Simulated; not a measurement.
# Cu2F11Ba2Cs, a composed functional: a self-consistent calculation at fixed positions

Program: an electronic-structure code (development build), plane waves with its own PAW datasets. The cell is a known structure type with other elements put in, at an estimated volume. It was generated, and needn't be a real material.

## Input

Lengths are in Å, energies in eV and positions fractional. Keys for the starting density, mixing and convergence are left out.

```yaml
crystal:
  lattice:
    - [0.0, 6.14622077, 0.0]
    - [6.14622077, 0.0, 0.0]
    - [3.07310988, 3.07310988, -7.66245033]
  atoms:
    - { symbol: Cu, position: [0.6258, 0.6258, 0.7484] }
    - { symbol: Cu, position: [0.3742, 0.3742, 0.2516] }
    - { symbol: F, position: [0.5865, 0.5865, 0.269] }
    - { symbol: F, position: [0.5865, 0.1445, 0.269] }
    - { symbol: F, position: [0.1445, 0.1445, 0.269] }
    - { symbol: F, position: [0.1445, 0.5865, 0.269] }
    - { symbol: F, position: [0.4135, 0.8555, 0.731] }
    - { symbol: F, position: [0.4135, 0.4135, 0.731] }
    - { symbol: F, position: [0.8555, 0.4135, 0.731] }
    - { symbol: F, position: [0.8555, 0.8555, 0.731] }
    - { symbol: F, position: [0.2485, 0.2485, 0.503] }
    - { symbol: F, position: [0.7515, 0.7515, 0.497] }
    - { symbol: F, position: [0.5, 0.5, 0.0] }
    - { symbol: Ba, position: [0.75, 0.25, 0.5] }
    - { symbol: Ba, position: [0.25, 0.75, 0.5] }
    - { symbol: Cs, position: [0.0, 0.0, 0.0] }
kpoints:
  mp_grid: { grid: [3, 3, 3], shift: [0.0, 0.0, 0.0] }
magnetization:
  spin_polarized: false
scf:
  occupations: { method: cold, width: 0.0868 }
  lower_state_search: "off"
hamiltonian:
  pseudopotentials: { kind: paw }
  xc:
    exchange: { pbe: { weight: 1.0, kappa: 0.987, mu: 0.1218 } }
    correlation: lyp
basis:
  ecutwfc: 420
```

## Result

- Free energy: -39241.0106 eV per cell, -2452.5632 eV per atom (its zero depends on the PAW datasets)
- Energy extrapolated to zero smearing: -39240.9991 eV per cell
- Valence electrons: 144
- k-points at the start of the run: 6
- Spin: not polarised

Electrons near each atom are the smooth valence density's integral over a sphere (radii in Å: Cu 1.40, F 0.96, Ba 1.40, Cs 1.40). The spheres may overlap, only waves up to 11 Å⁻¹ are summed, and the values aren't ionic charges.

| Atom | Electrons |
|---|---|
| Cu 1 | 19.33 |
| Cu 2 | 19.33 |
| F 3 | 6.65 |
| F 4 | 6.65 |
| F 5 | 6.65 |
| F 6 | 6.65 |
| F 7 | 6.65 |
| F 8 | 6.65 |
| F 9 | 6.65 |
| F 10 | 6.65 |
| F 11 | 6.65 |
| F 12 | 6.65 |
| F 13 | 6.65 |
| Ba 14 | 7.33 |
| Ba 15 | 7.33 |
| Cs 16 | 6.66 |

Long-wave Fourier components of the smooth valence density, as its integral over the cell times exp(-iG·r), in electrons:

| h k l | d, Å | Re | Im |
|---|---|---|---|
| 0 0 1 | 7.662 | -22.5 | 0.00 |
| 0 1 0 | 5.705 | -30.6 | 0.00 |
| 0 1 1 | 5.705 | -30.6 | 0.00 |
| 1 0 0 | 5.705 | -30.6 | 0.00 |
| 1 0 1 | 5.705 | -30.6 | 0.00 |
| 1 1 1 | 4.346 | 46.7 | 0.00 |
| 1 -1 0 | 4.346 | 46.7 | 0.00 |
| 0 1 -1 | 3.929 | 28.0 | 0.00 |
| 1 0 -1 | 3.929 | 28.0 | 0.00 |
| 0 1 2 | 3.929 | 28.0 | 0.00 |
| 1 0 2 | 3.929 | 28.0 | 0.00 |
| 0 0 2 | 3.831 | -45.9 | 0.00 |
| 1 1 0 | 3.780 | 7.47 | 0.00 |
| 1 1 2 | 3.780 | 7.47 | 0.00 |

This state isn't known to be the ground state.
